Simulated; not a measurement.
# PrBi, r2SCAN: a self-consistent calculation at fixed positions

Program: an electronic-structure code (development build), plane waves with its own PAW datasets. The cell is a known structure type with other elements put in, then strained and with its atoms displaced. It was generated, and needn't be a real material.

## Input

Lengths are in Å, energies in eV and positions fractional. Keys for the starting density, mixing and convergence are left out.

```yaml
crystal:
  lattice:
    - [3.93516, 0.044202, -0.064724]
    - [0.044202, 4.014205, -0.068479]
    - [-0.064724, -0.068479, 3.958834]
  atoms:
    - { symbol: Pr, position: [0.484769, 0.511164, 0.51014] }
    - { symbol: Bi, position: [0.013814, 0.995283, 0.969783] }
kpoints:
  mp_grid: { grid: [5, 5, 5], shift: [0.0, 0.5, 0.5] }
magnetization:
  spin_polarized: false
scf:
  occupations: { method: gaussian, width: 0.0498 }
  lower_state_search: standard
hamiltonian:
  pseudopotentials: { kind: paw }
  xc: r2scan
basis:
  ecutwfc: 500
```

## Result

- Free energy: -19359.9197 eV per cell, -9679.9598 eV per atom (its zero depends on the PAW datasets)
- Energy extrapolated to zero smearing: -19359.9055 eV per cell
- Valence electrons: 28
- k-points at the start of the run: 63
- Spin: not polarised

Electrons near each atom are the smooth valence density's integral over a sphere (radii in Å: Pr 1.40, Bi 1.40). The spheres may overlap, only waves up to 11 Å⁻¹ are summed, and the values aren't ionic charges.

| Atom | Electrons |
|---|---|
| Pr 1 | 10.39 |
| Bi 2 | 13.02 |

Long-wave Fourier components of the smooth valence density, as the integral over the cell of the density times exp(-iG·r), in electrons:

| h k l | d, Å | Re | Im |
|---|---|---|---|
| 0 1 0 | 4.012 | 2.57 | 0.86 |
| 0 0 1 | 3.955 | 2.41 | 2.45 |
| 1 0 0 | 3.933 | 2.59 | -1.63 |
| 0 1 -1 | 2.865 | 12.7 | -1.23 |
| 1 1 0 | 2.839 | 12.6 | -0.29 |
| 1 0 -1 | 2.835 | 12.2 | -1.20 |
| 1 -1 0 | 2.779 | 12.1 | -0.01 |
| 0 1 1 | 2.770 | 11.9 | 0.89 |
| 1 0 1 | 2.745 | 11.9 | 0.88 |
| 1 1 -1 | 2.360 | 1.79 | -1.71 |
| 1 -1 1 | 2.275 | 1.89 | 0.04 |
| 1 -1 -1 | 2.273 | 1.68 | -2.39 |
| 1 1 1 | 2.256 | 1.82 | 0.82 |
| 0 2 0 | 2.006 | 6.71 | -0.09 |

This state isn't known to be the ground state. Spin polarisation was switched off, and a magnetic state may lie much lower.
